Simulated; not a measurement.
# O4KF2S2, r2SCAN: a self-consistent calculation at fixed positions

Program: an electronic-structure code (development build), plane waves with its own PAW datasets. The cell is a crystal's, with a point defect. It was generated, and needn't be a real material.

## Input

Lengths are in Å, energies in eV and positions fractional. Keys for the starting density, mixing and convergence are left out.

```yaml
crystal:
  lattice:
    - [7.073287, 0.055877, 0.019442]
    - [0.045451, 5.678066, -0.002187]
    - [-1.428795, -0.013099, 4.498776]
  atoms:
    - { symbol: O, position: [0.666492, 0.032251, 0.333607] }
    - { symbol: O, position: [0.313, 0.557213, 0.670897] }
    - { symbol: O, position: [0.304391, 0.966847, 0.6597] }
    - { symbol: O, position: [0.678926, 0.438853, 0.350191] }
    - { symbol: K, position: [0.716262, 0.740728, 0.862938] }
    - { symbol: F, position: [0.901623, 0.258478, 0.802742] }
    - { symbol: F, position: [0.107416, 0.767234, 0.212198] }
    - { symbol: S, position: [0.807822, 0.239208, 0.437423] }
    - { symbol: S, position: [0.183312, 0.770519, 0.59373] }
kpoints:
  mp_grid: { grid: [3, 3, 4], shift: [0.5, 0.5, 0.5] }
magnetization:
  spin_polarized: false
scf:
  occupations: { method: cold, width: 0.1279 }
  lower_state_search: "off"
hamiltonian:
  pseudopotentials: { kind: paw }
  xc: r2scan
total_charge: -1
basis:
  ecutwfc: 500
```

## Result

- Free energy: -7244.2430 eV per cell, -804.9159 eV per atom (its zero depends on the PAW datasets)
- Energy extrapolated to zero smearing: -7244.2430 eV per cell
- Valence electrons: 60
- k-points at the start of the run: 18
- Spin: not polarised

Electrons near each atom are the smooth valence density's integral over a sphere (radii in Å: O 0.95, K 1.40, F 0.96, S 1.32). The spheres may overlap, only waves up to 11 Å⁻¹ are summed, and the values aren't ionic charges.

| Atom | Electrons |
|---|---|
| O 1 | 5.85 |
| O 2 | 5.91 |
| O 3 | 6.05 |
| O 4 | 6.01 |
| K 5 | 7.82 |
| F 6 | 6.80 |
| F 7 | 6.78 |
| S 8 | 8.21 |
| S 9 | 8.44 |

Long-wave Fourier components of the smooth valence density, as its integral over the cell times exp(-iG·r), in electrons:

| h k l | d, Å | Re | Im |
|---|---|---|---|
| 1 0 0 | 6.747 | 3.25 | 6.56 |
| 0 1 0 | 5.678 | 1.35 | 7.10 |
| 0 0 1 | 4.503 | -10.2 | 5.67 |
| 1 0 -1 | 4.405 | -3.78 | 3.69 |
| 1 1 0 | 4.376 | 13.6 | -2.44 |
| 1 -1 0 | 4.312 | -12.8 | -0.31 |
| 0 1 -1 | 3.529 | 0.02 | 5.24 |
| 0 1 1 | 3.526 | -1.63 | 2.17 |
| 1 1 -1 | 3.498 | -20.3 | 2.96 |
| 1 -1 -1 | 3.463 | 18.6 | -2.16 |
| 2 0 0 | 3.373 | -18.1 | -4.08 |
| 1 0 1 | 3.314 | 10.6 | 3.48 |
| 2 0 -1 | 3.199 | 25.8 | 4.89 |
| 2 1 0 | 2.919 | 11.8 | -6.78 |

This state isn't known to be the ground state.
